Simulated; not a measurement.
# Co2Br4H8O4, PBE: a self-consistent calculation at fixed positions

Program: an electronic-structure code (development build), plane waves with its own PAW datasets. The cell is a crystal's, with a point defect. It was generated, and needn't be a real material.

## Input

Lengths are in Å, energies in eV and positions fractional. Keys for the starting density, mixing and convergence are left out.

```yaml
crystal:
  lattice:
    - [3.702664, 4.397673, 0.009797]
    - [3.734052, -4.424293, 0.004437]
    - [0.958807, -0.007939, -7.319494]
  atoms:
    - { symbol: Co, position: [0.000662, 0.003293, 0.003784], spin: 3.0 }
    - { symbol: Co, position: [0.001145, 0.004418, 0.504826], spin: 3.0 }
    - { symbol: Br, position: [0.24657, 0.235988, 0.211381], spin: 0.0 }
    - { symbol: Br, position: [0.237376, 0.230953, 0.719122], spin: 0.0 }
    - { symbol: Br, position: [0.764564, 0.76402, 0.28378], spin: 0.0 }
    - { symbol: Br, position: [0.75603, 0.761427, 0.78024], spin: 0.0 }
    - { symbol: H, position: [0.236774, 0.76181, 0.996829], spin: 0.0 }
    - { symbol: O, position: [0.24037, 0.755013, 0.498418], spin: 0.0 }
    - { symbol: O, position: [0.757919, 0.237358, 0.000716], spin: 0.0 }
    - { symbol: O, position: [0.765784, 0.239822, 0.500243], spin: 0.0 }
    - { symbol: O, position: [0.39455, 0.783167, 0.433148], spin: 0.0 }
    - { symbol: H, position: [0.399885, 0.776593, 0.930257], spin: 0.0 }
    - { symbol: H, position: [0.21029, 0.598021, 0.064268], spin: 0.0 }
    - { symbol: H, position: [0.21992, 0.606104, 0.567502], spin: 0.0 }
    - { symbol: H, position: [0.609082, 0.217742, 0.066894], spin: 0.0 }
    - { symbol: H, position: [0.598418, 0.21906, 0.571151], spin: 0.0 }
    - { symbol: H, position: [0.778106, 0.399898, 0.424136], spin: 0.0 }
    - { symbol: H, position: [0.779488, 0.392557, 0.927862], spin: 0.0 }
kpoints:
  mp_grid: { grid: [3, 3, 3], shift: [0.0, 0.0, 0.0] }
magnetization:
  spin_polarized: true
scf:
  occupations: { method: fermi_dirac }
hamiltonian:
  pseudopotentials: { kind: paw }
  xc: pbe
basis:
  ecutwfc: 420
```

## Result

- Free energy: -23768.5677 eV per cell, -1320.4760 eV per atom (its zero depends on the PAW datasets)
- Energy extrapolated to zero smearing: -23768.4743 eV per cell
- Valence electrons: 94
- k-points at the start of the run: 14
- Spin: collinear
- Total spin moment of the cell: about 4.0 μB

Electrons near each atom are the smooth valence density's integral over a sphere (radii in Å: Co 1.39, Br 1.40, H 0.66, O 0.95). The spheres may overlap, only waves up to 11 Å⁻¹ are summed, and the values aren't ionic charges. The spin moments are the program's own, from other spheres that don't overlap.

| Atom | Electrons | Spin moment, μB |
|---|---|---|
| Co 1 | 16.27 | 2.07 |
| Co 2 | 16.36 | 2.13 |
| Br 3 | 6.11 | 0.06 |
| Br 4 | 6.16 | 0.06 |
| Br 5 | 6.17 | 0.06 |
| Br 6 | 6.10 | 0.06 |
| H 7 | 0.69 | 0.00 |
| O 8 | 7.39 | -0.10 |
| O 9 | 6.03 | 0.02 |
| O 10 | 5.90 | 0.02 |
| O 11 | 7.18 | -0.17 |
| H 12 | 0.54 | -0.03 |
| H 13 | 0.54 | -0.04 |
| H 14 | 1.13 | 0.01 |
| H 15 | 1.14 | 0.00 |
| H 16 | 0.88 | 0.00 |
| H 17 | 0.90 | 0.00 |
| H 18 | 0.99 | 0.00 |

Long-wave Fourier components of the smooth valence density, as its integral over the cell times exp(-iG·r), in electrons:

| h k l | d, Å | Re | Im |
|---|---|---|---|
| 0 0 1 | 7.321 | -8.82 | -1.85 |
| 0 1 0 | 5.678 | 32.8 | -1.08 |
| 1 0 0 | 5.639 | 27.6 | 2.01 |
| 0 1 1 | 4.719 | 0.92 | -8.75 |
| 1 0 1 | 4.693 | 1.60 | 8.02 |
| 1 -1 0 | 4.411 | 23.8 | 3.99 |
| 0 1 -1 | 4.285 | -2.79 | -8.15 |
| 1 0 -1 | 4.272 | 3.59 | 4.91 |
| 1 -1 -1 | 3.780 | 6.05 | -3.72 |
| 1 -1 1 | 3.776 | 7.71 | -0.70 |
| 1 1 0 | 3.688 | 31.2 | -4.47 |
| 0 0 2 | 3.661 | 34.3 | 1.50 |
| 1 1 1 | 3.477 | -6.45 | 3.04 |
| 0 1 2 | 3.226 | 16.3 | -2.98 |

This state isn't known to be the ground state.
